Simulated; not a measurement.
# Se8Al4Li4, a composed functional: a self-consistent calculation at fixed positions

Program: an electronic-structure code (development build), plane waves with its own PAW datasets. The cell is strained, with displaced atoms. It was generated, and needn't be a real material.

## Input

Lengths are in Å, energies in eV and positions fractional. Keys for the starting density, mixing and convergence are left out.

```yaml
crystal:
  lattice:
    - [6.740583, -0.009527, -0.035988]
    - [-0.011542, 7.940861, -0.061123]
    - [-0.03441, -0.04824, 6.25306]
  atoms:
    - { symbol: Se, position: [0.053363, 0.136993, 0.670633] }
    - { symbol: Se, position: [0.936419, 0.884824, 0.135972] }
    - { symbol: Se, position: [0.414483, 0.585439, 0.09547] }
    - { symbol: Se, position: [0.620312, 0.384125, 0.599631] }
    - { symbol: Se, position: [0.38309, 0.112848, 0.086972] }
    - { symbol: Se, position: [0.571485, 0.859529, 0.642627] }
    - { symbol: Se, position: [0.051373, 0.637396, 0.605735] }
    - { symbol: Se, position: [0.912165, 0.400409, 0.095553] }
    - { symbol: Al, position: [0.110367, 0.12436, 0.024491] }
    - { symbol: Al, position: [0.916795, 0.863025, 0.487727] }
    - { symbol: Al, position: [0.428815, 0.63117, 0.502396] }
    - { symbol: Al, position: [0.543256, 0.365575, 0.017292] }
    - { symbol: Li, position: [0.111453, 0.622373, 0.032216] }
    - { symbol: Li, position: [0.989099, 0.418702, 0.490796] }
    - { symbol: Li, position: [0.405229, 0.134576, 0.525229] }
    - { symbol: Li, position: [0.580685, 0.92623, 0.052567] }
kpoints:
  mp_grid: { grid: [3, 3, 3], shift: [0.0, 0.0, 0.5] }
magnetization:
  spin_polarized: false
scf:
  occupations: { method: fermi_dirac }
  lower_state_search: "off"
hamiltonian:
  pseudopotentials: { kind: paw }
  xc: { exchange: r2scan, correlation: pbe }
basis:
  ecutwfc: 500
```

## Result

- Free energy: -46816.6895 eV per cell, -2926.0431 eV per atom (its zero depends on the PAW datasets)
- Energy extrapolated to zero smearing: -46816.6895 eV per cell
- Valence electrons: 152
- k-points at the start of the run: 14
- Spin: not polarised

Electrons near each atom are the smooth valence density's integral over a sphere (radii in Å: Se 1.40, Al 1.40, Li 1.40). The spheres may overlap, only waves up to 11 Å⁻¹ are summed, and the values aren't ionic charges.

| Atom | Electrons |
|---|---|
| Se 1 | 15.27 |
| Se 2 | 15.36 |
| Se 3 | 15.47 |
| Se 4 | 15.14 |
| Se 5 | 15.67 |
| Se 6 | 15.27 |
| Se 7 | 15.41 |
| Se 8 | 15.18 |
| Al 9 | 3.20 |
| Al 10 | 2.48 |
| Al 11 | 2.16 |
| Al 12 | 2.57 |
| Li 13 | 3.38 |
| Li 14 | 3.64 |
| Li 15 | 2.76 |
| Li 16 | 3.26 |

Long-wave Fourier components of the smooth valence density, as the integral over the cell of the density times exp(-iG·r), in electrons:

| h k l | d, Å | Re | Im |
|---|---|---|---|
| 0 1 0 | 7.940 | -4.25 | 0.46 |
| 1 0 0 | 6.740 | 6.32 | 0.79 |
| 0 0 1 | 6.252 | 6.45 | 5.09 |
| 1 -1 0 | 5.146 | 0.23 | -5.43 |
| 1 1 0 | 5.131 | -1.80 | -5.09 |
| 0 1 -1 | 4.949 | 1.16 | -6.77 |
| 0 1 1 | 4.876 | 5.25 | -0.90 |
| 1 0 -1 | 4.609 | 1.99 | -9.08 |
| 1 0 1 | 4.559 | -5.62 | -10.2 |
| 1 1 -1 | 4.002 | -10.8 | 1.18 |
| 1 -1 1 | 3.977 | -1.05 | -0.07 |
| 0 2 0 | 3.970 | 10.7 | 0.08 |
| 1 -1 -1 | 3.970 | 10.4 | 5.15 |
| 1 1 1 | 3.931 | 8.82 | -2.76 |

This state isn't known to be the ground state.
